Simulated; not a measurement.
# Au3Cu2Os, a composed functional: a self-consistent calculation at fixed positions

Program: an electronic-structure code (development build), plane waves with its own PAW datasets. The cell is a known structure type with other elements put in, at an estimated volume. It was generated, and needn't be a real material.

## Input

Lengths are in Å, energies in eV and positions fractional. Keys for the starting density, mixing and convergence are left out.

```yaml
crystal:
  lattice:
    - [2.557438, 4.42961, 0.0]
    - [-2.557438, 4.42961, 0.0]
    - [0.0, 0.0, 4.083033]
  atoms:
    - { symbol: Au, position: [0.5, 0.5, 0.5] }
    - { symbol: Au, position: [0.5, 0.0, 0.5] }
    - { symbol: Au, position: [0.0, 0.5, 0.5] }
    - { symbol: Cu, position: [0.3333, 0.3334, 0.0] }
    - { symbol: Cu, position: [0.6666, 0.6667, 0.0] }
    - { symbol: Os, position: [0.0, 0.0, 0.0] }
kpoints:
  mp_grid: { grid: [4, 4, 5], shift: [0.0, 0.0, 0.0] }
magnetization:
  spin_polarized: false
scf:
  occupations: { method: fermi_dirac }
  lower_state_search: "off"
hamiltonian:
  pseudopotentials: { kind: paw }
  xc:
    exchange: { pbe: { weight: 1.0, kappa: 0.47, mu: 0.2086 } }
    correlation: pbe
basis:
  ecutwfc: 420
```

## Result

- Free energy: -63921.3447 eV per cell, -10653.5575 eV per atom (its zero depends on the PAW datasets)
- Energy extrapolated to zero smearing: -63921.2369 eV per cell
- Valence electrons: 111
- k-points at the start of the run: 21
- Spin: not polarised

Electrons near each atom are the smooth valence density's integral over a sphere (radii in Å: Au 1.40, Cu 1.40, Os 1.40). The spheres may overlap, only waves up to 11 Å⁻¹ are summed, and the values aren't ionic charges.

| Atom | Electrons |
|---|---|
| Au 1 | 18.29 |
| Au 2 | 18.29 |
| Au 3 | 18.29 |
| Cu 4 | 18.93 |
| Cu 5 | 18.93 |
| Os 6 | 14.26 |

Long-wave Fourier components of the smooth valence density, as its integral over the cell times exp(-iG·r), in electrons:

| h k l | d, Å | Re | Im |
|---|---|---|---|
| 0 1 0 | 4.430 | -19.5 | 0.01 |
| 1 0 0 | 4.430 | -19.5 | -0.01 |
| 1 1 0 | 4.430 | -19.5 | 0.00 |
| 0 0 1 | 4.083 | 0.83 | 0.00 |
| 0 1 1 | 3.002 | 6.13 | 0.00 |
| 0 1 -1 | 3.002 | 6.13 | 0.00 |
| 1 0 1 | 3.002 | 6.13 | 0.00 |
| 1 0 -1 | 3.002 | 6.13 | 0.00 |
| 1 1 1 | 3.002 | 6.14 | 0.00 |
| 1 1 -1 | 3.002 | 6.14 | 0.00 |
| 1 -1 0 | 2.557 | 24.3 | 0.02 |
| 1 2 0 | 2.557 | 24.3 | -0.01 |
| 2 1 0 | 2.557 | 24.3 | 0.01 |
| 0 2 0 | 2.215 | 18.6 | 0.01 |

This state isn't known to be the ground state.
